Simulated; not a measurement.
# HO4Re, a composed functional: a self-consistent calculation at fixed positions

Program: an electronic-structure code (development build), plane waves with its own PAW datasets. The cell is a known structure type with other elements put in, at an estimated volume. It was generated, and needn't be a real material.

## Input

Lengths are in Å, energies in eV and positions fractional. Keys for the starting density, mixing and convergence are left out.

```yaml
crystal:
  lattice:
    - [0.0, 3.277678, 3.277678]
    - [3.277678, 0.0, 3.277678]
    - [3.277678, 3.277678, 0.0]
  atoms:
    - { symbol: H, position: [0.0, 0.0, 0.0] }
    - { symbol: O, position: [0.88, 0.88, 0.88] }
    - { symbol: O, position: [0.88, 0.88, 0.36] }
    - { symbol: O, position: [0.36, 0.88, 0.88] }
    - { symbol: O, position: [0.88, 0.36, 0.88] }
    - { symbol: Re, position: [0.75, 0.75, 0.75] }
kpoints:
  mp_grid: { grid: [5, 5, 5], shift: [0.0, 0.0, 0.0] }
magnetization:
  spin_polarized: false
scf:
  occupations: { method: fermi_dirac, width: 0.0131 }
  lower_state_search: "off"
hamiltonian:
  pseudopotentials: { kind: paw }
  xc: { exchange: r2scan, correlation: pbesol }
basis:
  ecutwfc: 500
```

## Result

- Free energy: -13173.0000 eV per cell, -2195.5000 eV per atom (its zero depends on the PAW datasets)
- Energy extrapolated to zero smearing: -13173.0000 eV per cell
- Valence electrons: 40
- k-points at the start of the run: 10
- Spin: not polarised

Electrons near each atom are the smooth valence density's integral over a sphere (radii in Å: H 0.66, O 0.95, Re 1.40). The spheres may overlap, only waves up to 11 Å⁻¹ are summed, and the values aren't ionic charges.

| Atom | Electrons |
|---|---|
| H 1 | 0.67 |
| O 2 | 6.46 |
| O 3 | 6.46 |
| O 4 | 6.46 |
| O 5 | 6.46 |
| Re 6 | 20.47 |

Long-wave Fourier components of the smooth valence density, as the integral over the cell of the density times exp(-iG·r), in electrons:

| h k l | d, Å | Re | Im |
|---|---|---|---|
| 0 0 1 | 3.785 | 8.52 | 16.3 |
| 0 1 0 | 3.785 | 8.52 | 16.3 |
| 1 0 0 | 3.785 | 8.52 | 16.3 |
| 1 1 1 | 3.785 | 8.52 | -16.3 |
| 0 1 1 | 3.278 | -7.11 | 0.00 |
| 1 0 1 | 3.278 | -7.11 | 0.00 |
| 1 1 0 | 3.278 | -7.11 | 0.00 |
| 0 1 -1 | 2.318 | 6.27 | 0.00 |
| 1 0 -1 | 2.318 | 6.27 | 0.00 |
| 1 1 2 | 2.318 | 6.27 | 0.00 |
| 1 2 1 | 2.318 | 6.27 | 0.00 |
| 1 -1 0 | 2.318 | 6.27 | 0.00 |
| 2 1 1 | 2.318 | 6.27 | 0.00 |
| 0 1 2 | 1.976 | -4.01 | -0.17 |

This state isn't known to be the ground state.
